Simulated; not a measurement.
# Ta2BaK3S8Ag2, PBE: a self-consistent calculation at fixed positions

Program: an electronic-structure code (development build), plane waves with its own PAW datasets. The cell is a crystal's, with a point defect. It was generated, and needn't be a real material.

## Input

Lengths are in Å, energies in eV and positions fractional. Keys for the starting density, mixing and convergence are left out.

```yaml
crystal:
  lattice:
    - [-5.793187, -0.063315, 0.051033]
    - [2.799136, -0.007118, 11.054396]
    - [2.967057, 6.479893, -0.048114]
  atoms:
    - { symbol: Ta, position: [0.374781, 0.751647, 0.755156] }
    - { symbol: Ta, position: [0.64327, 0.255538, 0.2412] }
    - { symbol: Ba, position: [0.560409, 0.116406, 0.764076] }
    - { symbol: K, position: [0.170355, 0.375129, 0.7433] }
    - { symbol: K, position: [0.439549, 0.884975, 0.252677] }
    - { symbol: K, position: [0.816338, 0.611389, 0.240895] }
    - { symbol: S, position: [0.257621, 0.129789, 0.077017] }
    - { symbol: S, position: [0.884187, 0.136262, 0.465372] }
    - { symbol: S, position: [0.579906, 0.378653, 0.448388] }
    - { symbol: S, position: [0.782691, 0.36628, 0.041518] }
    - { symbol: S, position: [0.762248, 0.880877, 0.958352] }
    - { symbol: S, position: [0.125462, 0.87689, 0.561441] }
    - { symbol: S, position: [0.429731, 0.645751, 0.545633] }
    - { symbol: S, position: [0.211117, 0.627267, 0.961701] }
    - { symbol: Ag, position: [0.891788, 0.752659, 0.753791] }
    - { symbol: Ag, position: [0.106656, 0.256202, 0.230169] }
kpoints:
  mp_grid: { grid: [4, 2, 3], shift: [0.5, 0.0, 0.5] }
magnetization:
  spin_polarized: false
scf:
  occupations: { method: cold, width: 0.0266 }
  lower_state_search: "off"
hamiltonian:
  pseudopotentials: { kind: paw }
  xc: pbe
basis:
  ecutwfc: 420
```

## Result

- Free energy: -52840.3030 eV per cell, -3302.5189 eV per atom (its zero depends on the PAW datasets)
- Energy extrapolated to zero smearing: -52840.3024 eV per cell
- Valence electrons: 149
- k-points at the start of the run: 12
- Spin: not polarised

Electrons near each atom are the smooth valence density's integral over a sphere (radii in Å: Ta 1.40, Ba 1.40, K 1.40, S 1.32, Ag 1.40). The spheres may overlap, only waves up to 11 Å⁻¹ are summed, and the values aren't ionic charges.

| Atom | Electrons |
|---|---|
| Ta 1 | 11.77 |
| Ta 2 | 11.95 |
| Ba 3 | 7.35 |
| K 4 | 7.84 |
| K 5 | 7.83 |
| K 6 | 7.83 |
| S 7 | 5.54 |
| S 8 | 5.49 |
| S 9 | 5.39 |
| S 10 | 5.71 |
| S 11 | 5.41 |
| S 12 | 5.52 |
| S 13 | 5.54 |
| S 14 | 5.44 |
| Ag 15 | 18.22 |
| Ag 16 | 18.28 |

Long-wave Fourier components of the smooth valence density, as its integral over the cell times exp(-iG·r), in electrons:

| h k l | d, Å | Re | Im |
|---|---|---|---|
| 0 1 0 | 11.078 | 0.41 | -1.13 |
| 0 0 1 | 6.447 | 4.04 | -0.51 |
| 0 1 -1 | 5.588 | 43.1 | -3.76 |
| 0 1 1 | 5.556 | -43.0 | -0.25 |
| 0 2 0 | 5.539 | -53.1 | 3.39 |
| 1 0 -1 | 5.201 | 0.26 | -0.77 |
| 1 -1 -1 | 5.157 | -3.26 | -1.18 |
| 1 0 0 | 5.115 | 6.49 | 1.08 |
| 1 -1 0 | 5.085 | -2.48 | 1.20 |
| 1 1 -1 | 4.359 | 13.2 | 0.98 |
| 1 1 0 | 4.301 | -8.34 | -3.07 |
| 1 -2 -1 | 4.282 | -10.6 | -0.33 |
| 1 -2 0 | 4.248 | -14.2 | -0.25 |
| 0 2 -1 | 4.215 | -1.34 | 0.66 |

This state isn't known to be the ground state.
